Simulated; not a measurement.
# IAg, r2SCAN: a self-consistent calculation at fixed positions

Program: an electronic-structure code (development build), plane waves with its own PAW datasets. The cell matches entry 1509386 of the Crystallography Open Database, at 1.034 times its volume per atom.

## Input

Lengths are in Å, energies in eV and positions fractional. Keys for the starting density, mixing and convergence are left out.

```yaml
crystal:
  lattice:
    - [0.0, 3.06731658, 3.06731658]
    - [3.06731658, 0.0, 3.06731658]
    - [3.06731658, 3.06731658, 0.0]
  atoms:
    - { symbol: I, position: [0.5, 0.5, 0.5] }
    - { symbol: Ag, position: [0.0, 0.0, 0.0] }
kpoints:
  mp_grid: { grid: [5, 5, 5], shift: [0.0, 0.0, 0.0] }
magnetization:
  spin_polarized: false
scf:
  occupations: { method: fermi_dirac }
  lower_state_search: "off"
hamiltonian:
  pseudopotentials: { kind: paw }
  xc: r2scan
basis:
  ecutwfc: 500
```

## Result

- Free energy: -15132.5028 eV per cell, -7566.2514 eV per atom (its zero depends on the PAW datasets)
- Energy extrapolated to zero smearing: -15132.5028 eV per cell
- Valence electrons: 36
- k-points at the start of the run: 10
- Spin: not polarised

Electrons near each atom are the smooth valence density's integral over a sphere (radii in Å: I 1.40, Ag 1.40). The spheres may overlap, only waves up to 11 Å⁻¹ are summed, and the values aren't ionic charges.

| Atom | Electrons |
|---|---|
| I 1 | 15.10 |
| Ag 2 | 17.88 |

Long-wave Fourier components of the smooth valence density, as its integral over the cell times exp(-iG·r), in electrons:

| h k l | d, Å | Re | Im |
|---|---|---|---|
| 0 1 0 | 3.542 | 2.53 | 0.00 |
| 1 0 0 | 3.542 | 2.53 | 0.00 |
| 0 0 1 | 3.542 | 2.53 | 0.00 |
| 1 1 1 | 3.542 | 2.53 | 0.00 |
| 0 1 1 | 3.067 | 23.1 | 0.00 |
| 1 0 1 | 3.067 | 23.1 | 0.00 |
| 1 1 0 | 3.067 | 23.1 | 0.00 |
| 0 1 -1 | 2.169 | 16.5 | 0.00 |
| 1 0 -1 | 2.169 | 16.5 | 0.00 |
| 1 1 2 | 2.169 | 16.5 | 0.00 |
| 1 2 1 | 2.169 | 16.5 | 0.00 |
| 1 -1 0 | 2.169 | 16.5 | 0.00 |
| 2 1 1 | 2.169 | 16.5 | 0.00 |
| 0 2 1 | 1.850 | 1.78 | 0.00 |

This state isn't known to be the ground state.
